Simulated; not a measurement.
# Pr10Si6, LDA: a self-consistent calculation at fixed positions

Program: an electronic-structure code (development build), plane waves with its own PAW datasets. The cell is a known structure type with other elements put in, at an estimated volume. It was generated, and needn't be a real material.

## Input

Lengths are in Å, energies in eV and positions fractional. Keys for the starting density, mixing and convergence are left out.

```yaml
crystal:
  lattice:
    - [8.531111, 0.0, 0.0]
    - [-4.265556, 7.38816, 0.0]
    - [0.0, 0.0, 6.439074]
  atoms:
    - { symbol: Pr, position: [0.3333, 0.6667, 0.0] }
    - { symbol: Pr, position: [0.6666, 0.3333, 0.5] }
    - { symbol: Pr, position: [0.6667, 0.3333, 0.0] }
    - { symbol: Pr, position: [0.3334, 0.6667, 0.5] }
    - { symbol: Pr, position: [0.24, 0.0, 0.25] }
    - { symbol: Pr, position: [0.24, 0.24, 0.75] }
    - { symbol: Pr, position: [0.0, 0.24, 0.25] }
    - { symbol: Pr, position: [0.76, 0.0, 0.75] }
    - { symbol: Pr, position: [0.76, 0.76, 0.25] }
    - { symbol: Pr, position: [0.0, 0.76, 0.75] }
    - { symbol: Si, position: [0.58, 0.0, 0.25] }
    - { symbol: Si, position: [0.58, 0.58, 0.75] }
    - { symbol: Si, position: [0.0, 0.58, 0.25] }
    - { symbol: Si, position: [0.42, 0.0, 0.75] }
    - { symbol: Si, position: [0.42, 0.42, 0.25] }
    - { symbol: Si, position: [0.0, 0.42, 0.75] }
kpoints:
  mp_grid: { grid: [3, 3, 3], shift: [0.0, 0.0, 0.5] }
magnetization:
  spin_polarized: false
scf:
  occupations: { method: gaussian, width: 0.0379 }
  lower_state_search: "off"
hamiltonian:
  pseudopotentials: { kind: paw }
  xc: lda
basis:
  ecutwfc: 420
```

## Result

- Free energy: -71174.3255 eV per cell, -4448.3953 eV per atom (its zero depends on the PAW datasets)
- Energy extrapolated to zero smearing: -71174.2472 eV per cell
- Valence electrons: 154
- k-points at the start of the run: 10
- Spin: not polarised

Electrons near each atom are the smooth valence density's integral over a sphere (radii in Å: Pr 1.40, Si 1.40). The spheres may overlap, only waves up to 11 Å⁻¹ are summed, and the values aren't ionic charges.

| Atom | Electrons |
|---|---|
| Pr 1 | 10.56 |
| Pr 2 | 10.56 |
| Pr 3 | 10.56 |
| Pr 4 | 10.56 |
| Pr 5 | 10.46 |
| Pr 6 | 10.46 |
| Pr 7 | 10.46 |
| Pr 8 | 10.46 |
| Pr 9 | 10.46 |
| Pr 10 | 10.46 |
| Si 11 | 3.28 |
| Si 12 | 3.28 |
| Si 13 | 3.28 |
| Si 14 | 3.28 |
| Si 15 | 3.28 |
| Si 16 | 3.28 |

Long-wave Fourier components of the smooth valence density, as its integral over the cell times exp(-iG·r), in electrons:

| h k l | d, Å | Re | Im |
|---|---|---|---|
| 0 1 0 | 7.388 | -2.29 | 0.00 |
| 1 0 0 | 7.388 | -2.30 | 0.00 |
| 1 -1 0 | 7.388 | -2.30 | 0.00 |
| 1 1 0 | 4.266 | 13.5 | 0.00 |
| 1 -2 0 | 4.266 | 13.5 | 0.00 |
| 2 -1 0 | 4.266 | 13.5 | 0.00 |
| 0 2 0 | 3.694 | -21.3 | 0.00 |
| 2 0 0 | 3.694 | -21.3 | 0.00 |
| 2 -2 0 | 3.694 | -21.3 | 0.00 |
| 1 1 1 | 3.556 | -19.9 | 0.00 |
| 1 1 -1 | 3.556 | 19.9 | 0.00 |
| 1 -2 1 | 3.556 | -19.9 | 0.00 |
| 1 -2 -1 | 3.556 | 19.9 | 0.00 |
| 2 -1 1 | 3.556 | 19.9 | 0.00 |

This state isn't known to be the ground state.
